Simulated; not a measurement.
# O6Ba2YRu, BLYP with spin-orbit coupling: a self-consistent calculation at fixed positions

Program: an electronic-structure code (development build), plane waves with its own PAW datasets. The cell is strained, with displaced atoms. It was generated, and needn't be a real material.

## Input

Lengths are in Å, energies in eV and positions fractional. Keys for the starting density, mixing and convergence are left out.

```yaml
crystal:
  lattice:
    - [0.00424, 4.18211, 4.150397]
    - [4.228681, 0.045675, 4.108962]
    - [4.170901, 4.082895, 0.103454]
  atoms:
    - { symbol: O, position: [0.739592, 0.258662, 0.264457] }
    - { symbol: O, position: [0.256647, 0.738262, 0.268678] }
    - { symbol: O, position: [0.242296, 0.757134, 0.730922] }
    - { symbol: O, position: [0.724782, 0.270402, 0.745293] }
    - { symbol: O, position: [0.236319, 0.267842, 0.732378] }
    - { symbol: O, position: [0.760083, 0.722117, 0.26089] }
    - { symbol: Ba, position: [0.272678, 0.254267, 0.23617] }
    - { symbol: Ba, position: [0.758133, 0.740666, 0.748103] }
    - { symbol: "Y", position: [0.983775, 0.000945, 0.99804] }
    - { symbol: Ru, position: [0.492521, 0.500359, 0.512956] }
kpoints:
  mp_grid: { grid: [4, 4, 4], shift: [0.0, 0.5, 0.5] }
magnetization:
  noncollinear: true
  spin_orbit: true
scf:
  occupations: { method: fermi_dirac, width: 0.0334 }
hamiltonian:
  pseudopotentials: { kind: paw_fr }
  xc: blyp
basis:
  ecutwfc: 420
```

## Result

- Free energy: -25127.8089 eV per cell, -2512.7809 eV per atom (its zero depends on the PAW datasets)
- Energy extrapolated to zero smearing: -25127.7919 eV per cell
- Valence electrons: 83
- k-points at the start of the run: 32
- Spin: spinor wavefunctions, with every site's spin moment under 0.01 μB

Electrons near each atom are the smooth valence density's integral over a sphere (radii in Å: O 0.95, Ba 1.40, Y 1.40, Ru 1.40). The spheres may overlap, only waves up to 11 Å⁻¹ are summed, and the values aren't ionic charges.

| Atom | Electrons |
|---|---|
| O 1 | 5.68 |
| O 2 | 5.69 |
| O 3 | 5.71 |
| O 4 | 5.76 |
| O 5 | 5.71 |
| O 6 | 5.73 |
| Ba 7 | 7.41 |
| Ba 8 | 7.40 |
| Y 9 | 9.53 |
| Ru 10 | 15.67 |

Long-wave Fourier components of the smooth valence density, as its integral over the cell times exp(-iG·r), in electrons:

| h k l | d, Å | Re | Im |
|---|---|---|---|
| 1 1 1 | 4.826 | -5.85 | 1.25 |
| 1 0 0 | 4.819 | -5.72 | 0.19 |
| 0 1 0 | 4.752 | -7.99 | -0.04 |
| 0 0 1 | 4.665 | -7.14 | 1.08 |
| 0 1 1 | 4.197 | 18.6 | -1.49 |
| 1 0 1 | 4.107 | 18.5 | 1.85 |
| 1 1 0 | 4.076 | 18.5 | 2.02 |
| 1 -1 0 | 2.955 | 12.2 | -1.62 |
| 1 2 1 | 2.947 | 12.2 | -0.90 |
| 2 1 1 | 2.946 | 12.1 | -0.03 |
| 1 1 2 | 2.916 | 12.1 | 0.60 |
| 1 0 -1 | 2.902 | 11.6 | 1.32 |
| 0 1 -1 | 2.843 | 11.6 | -0.38 |
| 0 2 1 | 2.531 | -5.06 | 0.60 |

A later search on this cell and these settings reached a lower state, so the state above isn't the ground state.
